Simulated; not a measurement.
# Lu, PBE: a self-consistent calculation at fixed positions

Program: an electronic-structure code (development build), plane waves with its own PAW datasets. The system is an isolated atom, molecule or cluster in a periodic box.

## Input

Lengths are in Å, energies in eV and positions fractional. Keys for the starting density, mixing and convergence are left out.

```yaml
crystal:
  lattice:
    - [10.207802, 0.0, 0.0]
    - [0.0, 10.42109, 0.0]
    - [0.0, 0.0, 10.776788]
  atoms:
    - { symbol: Lu, position: [0.135179, 0.216955, 0.276939] }
kpoints:
  mp_grid: { grid: [1, 1, 1], shift: [0.0, 0.0, 0.0] }
magnetization:
  spin_polarized: false
scf:
  occupations: { method: fermi_dirac }
  lower_state_search: "off"
hamiltonian:
  pseudopotentials: { kind: paw }
  xc: pbe
basis:
  ecutwfc: 420
```

## Result

- Free energy: -14728.2619 eV per cell, -14728.2619 eV per atom (its zero depends on the PAW datasets)
- Energy extrapolated to zero smearing: -14728.0985 eV per cell
- Valence electrons: 25
- k-points at the start of the run: 1
- Spin: not polarised

Electrons near each atom are the smooth valence density's integral over a sphere (radii in Å: Lu 1.40). The spheres may overlap, only waves up to 11 Å⁻¹ are summed, and the values aren't ionic charges.

| Atom | Electrons |
|---|---|
| Lu 1 | 22.70 |

Long-wave Fourier components of the smooth valence density, as its integral over the cell times exp(-iG·r), in electrons:

| h k l | d, Å | Re | Im |
|---|---|---|---|
| 0 0 1 | 10.777 | -4.04 | -23.6 |
| 0 1 0 | 10.421 | 4.93 | -23.4 |
| 1 0 0 | 10.208 | 15.8 | -17.9 |
| 0 1 1 | 7.491 | -23.0 | -0.88 |
| 0 1 -1 | 7.491 | 21.4 | 8.47 |
| 1 0 1 | 7.411 | -19.6 | -12.0 |
| 1 0 -1 | 7.411 | 14.4 | 17.9 |
| 1 1 0 | 7.292 | -13.7 | -18.3 |
| 1 -1 0 | 7.292 | 19.9 | 11.3 |
| 1 1 1 | 6.040 | -15.2 | 16.0 |
| 1 1 -1 | 6.040 | 19.7 | -10.1 |
| 1 -1 1 | 6.040 | 7.47 | -20.8 |
| 1 -1 -1 | 6.040 | -14.0 | 17.2 |
| 0 0 2 | 5.388 | -20.3 | 7.16 |

This state isn't known to be the ground state.
